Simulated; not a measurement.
# Ti6Tl2Pb2, a composed functional: a self-consistent calculation at fixed positions

Program: an electronic-structure code (development build), plane waves with its own PAW datasets. The cell is a known structure type with other elements put in, at an estimated volume. It was generated, and needn't be a real material.

## Input

Lengths are in Å, energies in eV and positions fractional. Keys for the starting density, mixing and convergence are left out.

```yaml
crystal:
  lattice:
    - [3.809779, 0.0, 0.0]
    - [1.904889, -6.130655, 0.0]
    - [0.0, 0.0, -9.767038]
  atoms:
    - { symbol: Ti, position: [0.9224, 0.1552, 0.75] }
    - { symbol: Ti, position: [0.0776, 0.8448, 0.25] }
    - { symbol: Tl, position: [0.2489, 0.5022, 0.75] }
    - { symbol: Tl, position: [0.7511, 0.4978, 0.25] }
    - { symbol: Ti, position: [0.6436, 0.7128, 0.9435] }
    - { symbol: Ti, position: [0.3564, 0.2872, 0.4435] }
    - { symbol: Ti, position: [0.3564, 0.2872, 0.0565] }
    - { symbol: Ti, position: [0.6436, 0.7128, 0.5565] }
    - { symbol: Pb, position: [0.0, 0.0, 0.0] }
    - { symbol: Pb, position: [0.0, 0.0, 0.5] }
kpoints:
  mp_grid: { grid: [5, 3, 2], shift: [0.0, 0.0, 0.5] }
magnetization:
  spin_polarized: false
scf:
  occupations: { method: fermi_dirac }
  lower_state_search: "off"
hamiltonian:
  pseudopotentials: { kind: paw }
  xc:
    exchange: { pbe: { weight: 1.0, kappa: 1.046, mu: 0.2581 } }
    correlation: pbe
basis:
  ecutwfc: 420
```

## Result

- Free energy: -62068.3124 eV per cell, -6206.8312 eV per atom (its zero depends on the PAW datasets)
- Energy extrapolated to zero smearing: -62068.0729 eV per cell
- Valence electrons: 126
- k-points at the start of the run: 8
- Spin: not polarised

Electrons near each atom are the smooth valence density's integral over a sphere (radii in Å: Ti 1.40, Tl 1.40, Pb 1.40). The spheres may overlap, only waves up to 11 Å⁻¹ are summed, and the values aren't ionic charges.

| Atom | Electrons |
|---|---|
| Ti 1 | 10.71 |
| Ti 2 | 10.71 |
| Tl 3 | 11.47 |
| Tl 4 | 11.47 |
| Ti 5 | 10.68 |
| Ti 6 | 10.68 |
| Ti 7 | 10.68 |
| Ti 8 | 10.68 |
| Pb 9 | 12.58 |
| Pb 10 | 12.58 |

Long-wave Fourier components of the smooth valence density, as its integral over the cell times exp(-iG·r), in electrons:

| h k l | d, Å | Re | Im |
|---|---|---|---|
| 0 1 0 | 6.131 | 3.73 | 0.00 |
| 0 1 1 | 5.192 | 2.73 | 0.00 |
| 0 1 -1 | 5.192 | -2.73 | 0.00 |
| 0 0 2 | 4.883 | 11.5 | 0.00 |
| 0 1 2 | 3.820 | 20.3 | 0.00 |
| 0 1 -2 | 3.820 | 20.3 | 0.00 |
| 1 0 0 | 3.638 | 12.1 | 0.00 |
| 1 1 0 | 3.638 | 12.1 | 0.00 |
| 1 0 1 | 3.409 | -0.44 | 0.00 |
| 1 0 -1 | 3.409 | 0.44 | 0.00 |
| 1 1 1 | 3.409 | 0.43 | 0.00 |
| 1 1 -1 | 3.409 | -0.43 | 0.00 |
| 0 2 0 | 3.065 | -2.30 | 0.00 |
| 0 2 1 | 2.925 | 18.0 | 0.00 |

This state isn't known to be the ground state.
